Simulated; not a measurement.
# Pd2Si2Th, LDA with spin-orbit coupling: a self-consistent calculation at fixed positions

Program: an electronic-structure code (development build), plane waves with its own PAW datasets. The cell is strained, with displaced atoms. It was generated, and needn't be a real material.

## Input

Lengths are in Å, energies in eV and positions fractional. Keys for the starting density, mixing and convergence are left out.

```yaml
crystal:
  lattice:
    - [-0.024978, 4.26424, 0.053929]
    - [4.235343, -0.024978, -0.064807]
    - [2.181955, 2.055745, -5.026227]
  atoms:
    - { symbol: Pd, position: [0.722794, 0.227394, 0.518156] }
    - { symbol: Pd, position: [0.27533, 0.734641, 0.476992] }
    - { symbol: Si, position: [0.368734, 0.378055, 0.264293] }
    - { symbol: Si, position: [0.628807, 0.630094, 0.754677] }
    - { symbol: Th, position: [0.970809, 0.981822, 0.99792] }
kpoints:
  mp_grid: { grid: [5, 5, 4], shift: [0.0, 0.0, 0.5] }
magnetization:
  noncollinear: true
  spin_orbit: true
scf:
  occupations: { method: gaussian, width: 0.0584 }
hamiltonian:
  pseudopotentials: { kind: paw_fr }
  xc: lda
basis:
  ecutwfc: 420
```

## Result

- Free energy: -27857.1932 eV per cell, -5571.4386 eV per atom (its zero depends on the PAW datasets)
- Energy extrapolated to zero smearing: -27857.1901 eV per cell
- Valence electrons: 56
- k-points at the start of the run: 50
- Spin: spinor wavefunctions, with every site's spin moment under 0.01 μB

Electrons near each atom are the smooth valence density's integral over a sphere (radii in Å: Pd 1.40, Si 1.40, Th 1.40). The spheres may overlap, only waves up to 11 Å⁻¹ are summed, and the values aren't ionic charges.

| Atom | Electrons |
|---|---|
| Pd 1 | 17.62 |
| Pd 2 | 17.62 |
| Si 3 | 3.75 |
| Si 4 | 3.62 |
| Th 5 | 8.48 |

Long-wave Fourier components of the smooth valence density, as its integral over the cell times exp(-iG·r), in electrons:

| h k l | d, Å | Re | Im |
|---|---|---|---|
| 0 0 1 | 5.018 | -22.7 | -0.35 |
| 1 0 0 | 3.960 | -1.38 | 1.08 |
| 0 1 1 | 3.944 | 6.17 | 1.40 |
| 1 0 1 | 3.889 | 4.02 | 1.33 |
| 0 1 0 | 3.859 | 3.74 | 0.82 |
| 1 -1 0 | 3.021 | -17.1 | 2.99 |
| 1 1 1 | 2.987 | -17.3 | -2.32 |
| 0 1 2 | 2.664 | -0.99 | -0.49 |
| 1 0 -1 | 2.664 | 10.0 | 0.51 |
| 1 -1 -1 | 2.634 | 22.5 | -2.44 |
| 1 0 2 | 2.600 | 5.47 | 0.53 |
| 0 1 -1 | 2.587 | 0.43 | -0.03 |
| 1 1 2 | 2.571 | 22.4 | 3.98 |
| 1 1 0 | 2.563 | 22.0 | 3.24 |

This state isn't known to be the ground state.
